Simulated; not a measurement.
# TeSr, r2SCAN: a self-consistent calculation at fixed positions

Program: an electronic-structure code (development build), plane waves with its own PAW datasets. The cell is a crystal's, with a point defect. It was generated, and needn't be a real material.

## Input

Lengths are in Å, energies in eV and positions fractional. Keys for the starting density, mixing and convergence are left out.

```yaml
crystal:
  lattice:
    - [-0.117304, 3.167265, 3.276935]
    - [2.982174, 0.014199, 3.145432]
    - [3.047374, 3.100963, -0.051001]
  atoms:
    - { symbol: Te, position: [0.05628, 0.126936, 0.805511] }
    - { symbol: Sr, position: [0.509879, 0.537199, 0.438672] }
kpoints:
  mp_grid: { grid: [5, 5, 5], shift: [0.5, 0.5, 0.0] }
magnetization:
  spin_polarized: false
scf:
  occupations: { method: fermi_dirac }
  lower_state_search: "off"
hamiltonian:
  pseudopotentials: { kind: paw }
  xc: r2scan
basis:
  ecutwfc: 500
```

## Result

- Free energy: -10552.9805 eV per cell, -5276.4903 eV per atom (its zero depends on the PAW datasets)
- Energy extrapolated to zero smearing: -10552.9805 eV per cell
- Valence electrons: 26
- k-points at the start of the run: 63
- Spin: not polarised

Electrons near each atom are the smooth valence density's integral over a sphere (radii in Å: Te 1.40, Sr 1.40). The spheres may overlap, only waves up to 11 Å⁻¹ are summed, and the values aren't ionic charges.

| Atom | Electrons |
|---|---|
| Te 1 | 14.42 |
| Sr 2 | 8.18 |

Long-wave Fourier components of the smooth valence density, as its integral over the cell times exp(-iG·r), in electrons:

| h k l | d, Å | Re | Im |
|---|---|---|---|
| 1 0 0 | 3.750 | 4.78 | -3.55 |
| 0 0 1 | 3.647 | -1.50 | 8.28 |
| 1 1 1 | 3.568 | 5.32 | 0.27 |
| 0 1 0 | 3.550 | 2.18 | -6.49 |
| 1 1 0 | 3.232 | 8.91 | -10.7 |
| 1 0 1 | 3.126 | 10.9 | 9.06 |
| 0 1 1 | 3.069 | 13.5 | 4.72 |
| 1 0 -1 | 2.292 | 2.77 | -8.41 |
| 2 1 1 | 2.275 | 9.77 | -1.86 |
| 0 1 -1 | 2.220 | -0.56 | -7.83 |
| 1 -1 0 | 2.208 | 8.93 | 3.38 |
| 1 1 2 | 2.173 | 4.30 | 7.64 |
| 1 2 1 | 2.164 | 7.66 | -4.76 |
| 2 1 0 | 1.983 | -1.79 | -4.98 |

This state isn't known to be the ground state.
